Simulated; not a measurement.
# Pd2ZrAl3, PBE: a self-consistent calculation at fixed positions

Program: an electronic-structure code (development build), plane waves with its own PAW datasets. The cell is a known structure type with other elements put in, then strained and with its atoms displaced. It was generated, and needn't be a real material.

## Input

Lengths are in Å, energies in eV and positions fractional. Keys for the starting density, mixing and convergence are left out.

```yaml
crystal:
  lattice:
    - [2.621468, 4.559816, 0.01225]
    - [-2.631642, 4.56569, 0.002861]
    - [0.007284, 0.006769, 4.050847]
  atoms:
    - { symbol: Pd, position: [0.328086, 0.346937, 0.977904] }
    - { symbol: Pd, position: [0.658627, 0.644468, 0.981238] }
    - { symbol: Zr, position: [0.98388, 0.996349, 0.023668] }
    - { symbol: Al, position: [0.510183, 0.488379, 0.52749] }
    - { symbol: Al, position: [0.491036, 0.99644, 0.524172] }
    - { symbol: Al, position: [0.987443, 0.518842, 0.508849] }
kpoints:
  mp_grid: { grid: [4, 4, 5], shift: [0.5, 0.5, 0.0] }
magnetization:
  spin_polarized: false
scf:
  occupations: { method: fermi_dirac, width: 0.0393 }
  lower_state_search: "off"
hamiltonian:
  pseudopotentials: { kind: paw }
  xc: pbe
basis:
  ecutwfc: 420
```

## Result

- Free energy: -19745.7411 eV per cell, -3290.9569 eV per atom (its zero depends on the PAW datasets)
- Energy extrapolated to zero smearing: -19745.7351 eV per cell
- Valence electrons: 57
- k-points at the start of the run: 40
- Spin: not polarised

Electrons near each atom are the smooth valence density's integral over a sphere (radii in Å: Pd 1.40, Zr 1.40, Al 1.40). The spheres may overlap, only waves up to 11 Å⁻¹ are summed, and the values aren't ionic charges.

| Atom | Electrons |
|---|---|
| Pd 1 | 17.66 |
| Pd 2 | 17.70 |
| Zr 3 | 9.81 |
| Al 4 | 2.71 |
| Al 5 | 2.49 |
| Al 6 | 2.55 |

Long-wave Fourier components of the smooth valence density, as its integral over the cell times exp(-iG·r), in electrons:

| h k l | d, Å | Re | Im |
|---|---|---|---|
| 1 1 0 | 4.563 | -4.60 | 0.23 |
| 0 1 0 | 4.557 | -10.6 | -0.17 |
| 1 0 0 | 4.548 | -8.03 | 0.39 |
| 0 0 1 | 4.051 | 31.9 | 2.96 |
| 1 1 1 | 3.034 | -2.78 | -2.03 |
| 1 0 1 | 3.032 | -5.12 | -2.53 |
| 0 1 -1 | 3.030 | -7.73 | 2.49 |
| 0 1 1 | 3.025 | -7.19 | -3.01 |
| 1 1 -1 | 3.024 | -2.74 | 2.19 |
| 1 0 -1 | 3.018 | -5.84 | 2.64 |
| 1 2 0 | 2.635 | 24.7 | 2.58 |
| 2 1 0 | 2.630 | 25.0 | 3.40 |
| 1 -1 0 | 2.627 | 25.2 | 0.59 |
| 2 2 0 | 2.281 | -8.27 | -0.70 |

This state isn't known to be the ground state.
